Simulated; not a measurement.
# YbS2Na, PBE: a self-consistent calculation at fixed positions

Program: an electronic-structure code (development build), plane waves with its own PAW datasets. The cell is a slab in vacuum. It was generated, and needn't be a real material.

## Input

Lengths are in Å, energies in eV and positions fractional. Keys for the starting density, mixing and convergence are left out.

```yaml
crystal:
  lattice:
    - [3.988665, 0.0, 0.0]
    - [2.184736, 6.813436, 0.0]
    - [0.0, 0.0, 14.956322]
  atoms:
    - { symbol: Yb, position: [0.74982, 0.934153, 0.150383] }
    - { symbol: S, position: [0.355981, 0.696364, 0.208083] }
    - { symbol: S, position: [0.078386, 0.199463, 0.085126] }
    - { symbol: Na, position: [0.4626, 0.468335, 0.032748] }
kpoints:
  mp_grid: { grid: [5, 3, 1], shift: [0.0, 0.5, 0.0] }
magnetization:
  spin_polarized: false
scf:
  occupations: { method: fermi_dirac }
  lower_state_search: "off"
hamiltonian:
  pseudopotentials: { kind: paw }
  xc: pbe
basis:
  ecutwfc: 420
```

## Result

- Free energy: -17089.0538 eV per cell, -4272.2634 eV per atom (its zero depends on the PAW datasets)
- Energy extrapolated to zero smearing: -17088.9467 eV per cell
- Valence electrons: 45
- k-points at the start of the run: 8
- Spin: not polarised

Electrons near each atom are the smooth valence density's integral over a sphere (radii in Å: Yb 1.40, S 1.32, Na 1.40). The spheres may overlap, only waves up to 11 Å⁻¹ are summed, and the values aren't ionic charges.

| Atom | Electrons |
|---|---|
| Yb 1 | 21.90 |
| S 2 | 5.19 |
| S 3 | 5.21 |
| Na 4 | 8.19 |

Long-wave Fourier components of the smooth valence density, as the integral over the cell of the density times exp(-iG·r), in electrons:

| h k l | d, Å | Re | Im |
|---|---|---|---|
| 0 0 1 | 14.956 | 28.8 | -29.6 |
| 0 0 2 | 7.478 | -1.41 | -31.9 |
| 0 1 0 | 6.813 | 11.8 | 6.94 |
| 0 1 1 | 6.200 | 13.6 | -12.9 |
| 0 1 -1 | 6.200 | -4.08 | 13.5 |
| 0 1 2 | 5.037 | -5.09 | -25.1 |
| 0 1 -2 | 5.037 | -16.0 | 4.95 |
| 0 0 3 | 4.985 | -16.5 | -12.2 |
| 0 1 3 | 4.023 | -26.3 | -14.3 |
| 0 1 -3 | 4.023 | -16.5 | -7.91 |
| 1 1 0 | 3.856 | 2.08 | 14.8 |
| 1 0 0 | 3.798 | -5.93 | 11.8 |
| 0 0 4 | 3.739 | -10.2 | 5.75 |
| 1 1 1 | 3.734 | 13.5 | 10.8 |

This state isn't known to be the ground state.
